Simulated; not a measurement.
# Zr4Os2, a composed functional: a self-consistent calculation at fixed positions

Program: an electronic-structure code (development build), plane waves with its own PAW datasets. The cell is a known structure type with other elements put in, at an estimated volume. It was generated, and needn't be a real material.

## Input

Lengths are in Å, energies in eV and positions fractional. Keys for the starting density, mixing and convergence are left out.

```yaml
crystal:
  lattice:
    - [0.0, 0.0, 3.59645932]
    - [5.73737944, -4.07226823, 1.79822916]
    - [3.66121445, 4.07226823, -1.79822916]
  atoms:
    - { symbol: Zr, position: [0.2423, 0.84, 0.3246] }
    - { symbol: Zr, position: [0.7577, 0.16, 0.6754] }
    - { symbol: Zr, position: [0.0991, 0.5735, 0.7717] }
    - { symbol: Zr, position: [0.9009, 0.4265, 0.2283] }
    - { symbol: Os, position: [0.534, 0.847, 0.915], spin: 2.0 }
    - { symbol: Os, position: [0.466, 0.153, 0.085], spin: 2.0 }
kpoints:
  mp_grid: { grid: [3, 2, 2], shift: [0, 0, 0] }
magnetization:
  spin_polarized: true
scf:
  occupations: { method: fermi_dirac }
hamiltonian:
  pseudopotentials: { kind: paw }
  xc:
    exchange: hjs_pbesol
    correlation: pbesol
    exx: { coeff: 0.322, omega: 0.168 }
basis:
  ecutwfc: 420
```

## Result

The hybrid ran on the mesh above. Its free energy and density were then corrected to a 6×3×4 mesh, by adding the change that a PBEsol run showed between the two meshes.

- Free energy: -39198.9660 eV per cell, -6533.1610 eV per atom (its zero depends on the PAW datasets)
- Valence electrons: 80
- k-points at the start of the run: 8
- Spin: collinear, with every site's spin moment under 0.01 μB

Electrons near each atom are the smooth valence density's integral over a sphere (radii in Å: Zr 1.40, Os 1.40). The spheres may overlap, only waves up to 11 Å⁻¹ are summed, and the values aren't ionic charges.

| Atom | Electrons |
|---|---|
| Zr 1 | 9.77 |
| Zr 2 | 9.77 |
| Zr 3 | 9.89 |
| Zr 4 | 9.89 |
| Os 5 | 14.93 |
| Os 6 | 14.93 |

Long-wave Fourier components of the smooth valence density, as its integral over the cell times exp(-iG·r), in electrons:

| h k l | d, Å | Re | Im |
|---|---|---|---|
| 0 1 0 | 6.989 | 8.96 | 0.00 |
| 0 0 1 | 5.440 | 17.2 | 0.00 |
| 0 1 1 | 4.554 | 0.89 | 0.00 |
| 0 1 -1 | 4.072 | 10.7 | 0.00 |
| 0 2 0 | 3.495 | -4.93 | 0.00 |
| 1 0 -1 | 3.345 | -9.55 | 0.00 |
| 1 1 0 | 3.345 | -9.54 | 0.00 |
| 1 0 0 | 3.290 | -8.30 | 0.00 |
| 1 1 -1 | 3.290 | -8.33 | 0.00 |
| 0 2 1 | 3.107 | 8.04 | 0.00 |
| 1 2 0 | 2.803 | 12.0 | 0.00 |
| 1 -1 -1 | 2.803 | 12.0 | 0.00 |
| 0 2 -1 | 2.798 | -11.3 | 0.00 |
| 0 0 2 | 2.720 | -8.19 | 0.00 |

This state isn't known to be the ground state.
